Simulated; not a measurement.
# In2Ag2Se4, PBE: a self-consistent calculation at fixed positions

Program: an electronic-structure code (development build), plane waves with its own PAW datasets. The cell is strained, with displaced atoms. It was generated, and needn't be a real material.

## Input

Lengths are in Å, energies in eV and positions fractional. Keys for the starting density, mixing and convergence are left out.

```yaml
crystal:
  lattice:
    - [-0.081852, 5.991626, -0.03024]
    - [5.954193, -0.081852, -0.010765]
    - [2.946484, 2.983861, -5.768301]
  atoms:
    - { symbol: In, position: [0.510305, 0.494108, 0.994543] }
    - { symbol: In, position: [0.244481, 0.72099, 0.498164] }
    - { symbol: Ag, position: [0.056565, 0.020885, 0.96318] }
    - { symbol: Ag, position: [0.731999, 0.246024, 0.522651] }
    - { symbol: Se, position: [0.393806, 0.393577, 0.757223] }
    - { symbol: Se, position: [0.622845, 0.115008, 0.262202] }
    - { symbol: Se, position: [0.883548, 0.890958, 0.752858] }
    - { symbol: Se, position: [0.125805, 0.603484, 0.262514] }
kpoints:
  mp_grid: { grid: [4, 4, 3], shift: [0.0, 0.5, 0.5] }
magnetization:
  spin_polarized: false
scf:
  occupations: { method: methfessel_paxton, width: 0.2474 }
  lower_state_search: "off"
hamiltonian:
  pseudopotentials: { kind: paw }
  xc: pbe
basis:
  ecutwfc: 420
```

## Result

- Free energy: -48255.2806 eV per cell, -6031.9101 eV per atom (its zero depends on the PAW datasets)
- Energy extrapolated to zero smearing: -48255.2809 eV per cell
- Valence electrons: 128
- k-points at the start of the run: 24
- Spin: not polarised

Electrons near each atom are the smooth valence density's integral over a sphere (radii in Å: In 1.40, Ag 1.40, Se 1.40). The spheres may overlap, only waves up to 11 Å⁻¹ are summed, and the values aren't ionic charges.

| Atom | Electrons |
|---|---|
| In 1 | 11.65 |
| In 2 | 11.57 |
| Ag 3 | 18.16 |
| Ag 4 | 18.23 |
| Se 5 | 15.39 |
| Se 6 | 15.09 |
| Se 7 | 15.15 |
| Se 8 | 15.22 |

Long-wave Fourier components of the smooth valence density, as the integral over the cell of the density times exp(-iG·r), in electrons:

| h k l | d, Å | Re | Im |
|---|---|---|---|
| 0 0 1 | 5.747 | -1.59 | 6.51 |
| 1 0 1 | 5.334 | 3.67 | -8.22 |
| 0 1 1 | 5.294 | 8.60 | 7.26 |
| 1 0 0 | 5.290 | 2.68 | 1.33 |
| 0 1 0 | 5.278 | 3.61 | -9.26 |
| 1 -1 0 | 4.281 | -0.14 | -1.29 |
| 1 1 1 | 4.165 | 0.46 | 0.59 |
| 1 -1 1 | 3.441 | 48.5 | 44.6 |
| 1 -1 -1 | 3.426 | 43.1 | -52.5 |
| 1 1 2 | 3.389 | 36.3 | -46.1 |
| 1 1 0 | 3.357 | 43.9 | 43.1 |
| 1 0 2 | 3.243 | 9.10 | 5.68 |
| 0 1 2 | 3.228 | 0.69 | -1.77 |
| 0 1 -1 | 3.216 | 4.23 | -0.02 |

This state isn't known to be the ground state.
